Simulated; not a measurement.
# Se4Ti2, PBE: a self-consistent calculation at fixed positions

Program: an electronic-structure code (development build), plane waves with its own PAW datasets. The cell is strained, with displaced atoms. It was generated, and needn't be a real material.

## Input

Lengths are in Å, energies in eV and positions fractional. Keys for the starting density, mixing and convergence are left out.

```yaml
crystal:
  lattice:
    - [5.300358, 3.031413, 0.053989]
    - [-1.758159, 3.01647, -0.004733]
    - [3.578894, 0.02689, 5.88734]
  atoms:
    - { symbol: Se, position: [0.037956, 0.624723, 0.251972] }
    - { symbol: Se, position: [0.525469, 0.128761, 0.262766] }
    - { symbol: Se, position: [0.459188, 0.882657, 0.74665] }
    - { symbol: Se, position: [0.951516, 0.387534, 0.753036] }
    - { symbol: Ti, position: [0.993064, 0.002854, 0.998989] }
    - { symbol: Ti, position: [0.498248, 0.493801, 0.00065] }
kpoints:
  mp_grid: { grid: [4, 5, 3], shift: [0.0, 0.0, 0.5] }
magnetization:
  spin_polarized: false
scf:
  occupations: { method: fermi_dirac, width: 0.0202 }
  lower_state_search: "off"
hamiltonian:
  pseudopotentials: { kind: paw }
  xc: pbe
basis:
  ecutwfc: 420
```

## Result

- Free energy: -26882.1191 eV per cell, -4480.3532 eV per atom (its zero depends on the PAW datasets)
- Energy extrapolated to zero smearing: -26882.1170 eV per cell
- Valence electrons: 88
- k-points at the start of the run: 31
- Spin: not polarised

Electrons near each atom are the smooth valence density's integral over a sphere (radii in Å: Se 1.40, Ti 1.40). The spheres may overlap, only waves up to 11 Å⁻¹ are summed, and the values aren't ionic charges.

| Atom | Electrons |
|---|---|
| Se 1 | 15.09 |
| Se 2 | 15.07 |
| Se 3 | 15.08 |
| Se 4 | 15.14 |
| Ti 5 | 11.11 |
| Ti 6 | 11.14 |

Long-wave Fourier components of the smooth valence density, as its integral over the cell times exp(-iG·r), in electrons:

| h k l | d, Å | Re | Im |
|---|---|---|---|
| 0 0 1 | 5.857 | 19.1 | 0.06 |
| 1 0 1 | 5.454 | -0.27 | 0.42 |
| 1 0 0 | 5.375 | -0.42 | -0.10 |
| 0 1 -1 | 3.348 | -0.45 | -0.28 |
| 0 1 0 | 3.344 | -0.45 | -0.39 |
| 1 0 2 | 3.317 | -0.31 | 0.15 |
| 1 0 -1 | 3.263 | 2.62 | 0.19 |
| 2 0 1 | 3.053 | -6.55 | -0.41 |
| 1 -1 1 | 3.041 | -6.23 | -0.90 |
| 1 1 0 | 3.020 | -9.11 | 0.47 |
| 0 0 2 | 2.929 | -28.5 | 1.97 |
| 2 0 2 | 2.727 | -22.0 | -0.51 |
| 1 -1 2 | 2.712 | 49.4 | 1.42 |
| 1 1 1 | 2.692 | 47.6 | -0.15 |

This state isn't known to be the ground state.
